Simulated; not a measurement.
# Al2CuV3O8, PBE +U: a self-consistent calculation at fixed positions

Program: an electronic-structure code (development build), plane waves with its own PAW datasets. The cell is a crystal's, with a point defect. It was generated, and needn't be a real material.

## Input

Lengths are in Å, energies in eV and positions fractional. Keys for the starting density, mixing and convergence are left out.

```yaml
crystal:
  lattice:
    - [0.050534, 4.016175, 3.967973]
    - [3.925215, 0.008775, 4.009732]
    - [4.016494, 4.149212, -0.082504]
  atoms:
    - { symbol: Al, position: [0.997405, 0.989068, 0.007405] }
    - { symbol: Al, position: [0.265088, 0.235824, 0.258619] }
    - { symbol: Cu, position: [0.636692, 0.61073, 0.647717], spin: 1.0 }
    - { symbol: V, position: [0.148271, 0.616475, 0.637598], spin: -2.0 }
    - { symbol: V, position: [0.617323, 0.629451, 0.137242], spin: 2.0 }
    - { symbol: V, position: [0.625204, 0.128271, 0.63122], spin: -2.0 }
    - { symbol: O, position: [0.387795, 0.341288, 0.34887] }
    - { symbol: O, position: [0.359523, 0.893475, 0.854153] }
    - { symbol: O, position: [0.388508, 0.362324, 0.864695] }
    - { symbol: O, position: [0.879311, 0.356937, 0.867505] }
    - { symbol: O, position: [0.87881, 0.37528, 0.377442] }
    - { symbol: O, position: [0.881813, 0.89124, 0.838476] }
    - { symbol: O, position: [0.38996, 0.877553, 0.357825] }
    - { symbol: O, position: [0.858511, 0.872123, 0.368527] }
kpoints:
  mp_grid: { grid: [4, 4, 4], shift: [0.5, 0.0, 0.5] }
magnetization:
  spin_polarized: true
scf:
  occupations: { method: cold, width: 0.0698 }
  lower_state_search: "off"
hamiltonian:
  pseudopotentials: { kind: paw }
  xc: pbe
  hubbard:
    projectors: all-electron-ortho-atomic
    sites:
      - { species: Cu, l: d, u: 1.88, j: 0.92 }
      - { species: V, l: d, u: 3.74, j: 0.56 }
total_charge: 1
basis:
  ecutwfc: 420
```

## Result

- Free energy: -20990.2430 eV per cell, -1499.3031 eV per atom (its zero depends on the PAW datasets)
- Energy extrapolated to zero smearing: -20990.2429 eV per cell
- Valence electrons: 111
- k-points at the start of the run: 32
- Spin: collinear
- Total spin moment of the cell: about -1.0 μB

Electrons near each atom are the smooth valence density's integral over a sphere (radii in Å: Al 1.40, Cu 1.40, V 1.40, O 0.95). The spheres may overlap, only waves up to 11 Å⁻¹ are summed, and the values aren't ionic charges. The spin moments are the program's own, from other spheres that don't overlap.

| Atom | Electrons | Spin moment, μB |
|---|---|---|
| Al 1 | 4.98 | 0.00 |
| Al 2 | 5.76 | 0.00 |
| Cu 3 | 19.45 | 0.62 |
| V 4 | 12.71 | -1.44 |
| V 5 | 12.59 | 1.37 |
| V 6 | 13.11 | -1.36 |
| O 7 | 5.93 | 0.00 |
| O 8 | 5.85 | 0.07 |
| O 9 | 5.87 | 0.05 |
| O 10 | 5.83 | 0.04 |
| O 11 | 5.82 | 0.08 |
| O 12 | 5.90 | -0.03 |
| O 13 | 5.91 | 0.01 |
| O 14 | 5.80 | 0.06 |

Long-wave Fourier components of the smooth valence density, as its integral over the cell times exp(-iG·r), in electrons:

| h k l | d, Å | Re | Im |
|---|---|---|---|
| 0 0 1 | 4.755 | -16.6 | 20.1 |
| 1 1 1 | 4.629 | -7.14 | -5.66 |
| 0 1 0 | 4.613 | -16.5 | 14.0 |
| 1 0 0 | 4.552 | -19.0 | 17.8 |
| 1 0 1 | 4.075 | -1.31 | -5.87 |
| 1 1 0 | 4.029 | 0.68 | -6.36 |
| 0 1 1 | 3.944 | 0.30 | -6.57 |
| 0 1 -1 | 2.909 | 6.31 | 1.95 |
| 1 1 2 | 2.885 | -4.55 | -0.82 |
| 1 0 -1 | 2.832 | 6.74 | -2.05 |
| 2 1 1 | 2.822 | -4.76 | 3.92 |
| 1 2 1 | 2.805 | -5.04 | -2.33 |
| 1 -1 0 | 2.785 | 6.68 | -1.56 |
| 1 0 2 | 2.495 | 17.4 | 11.9 |

This state isn't known to be the ground state.
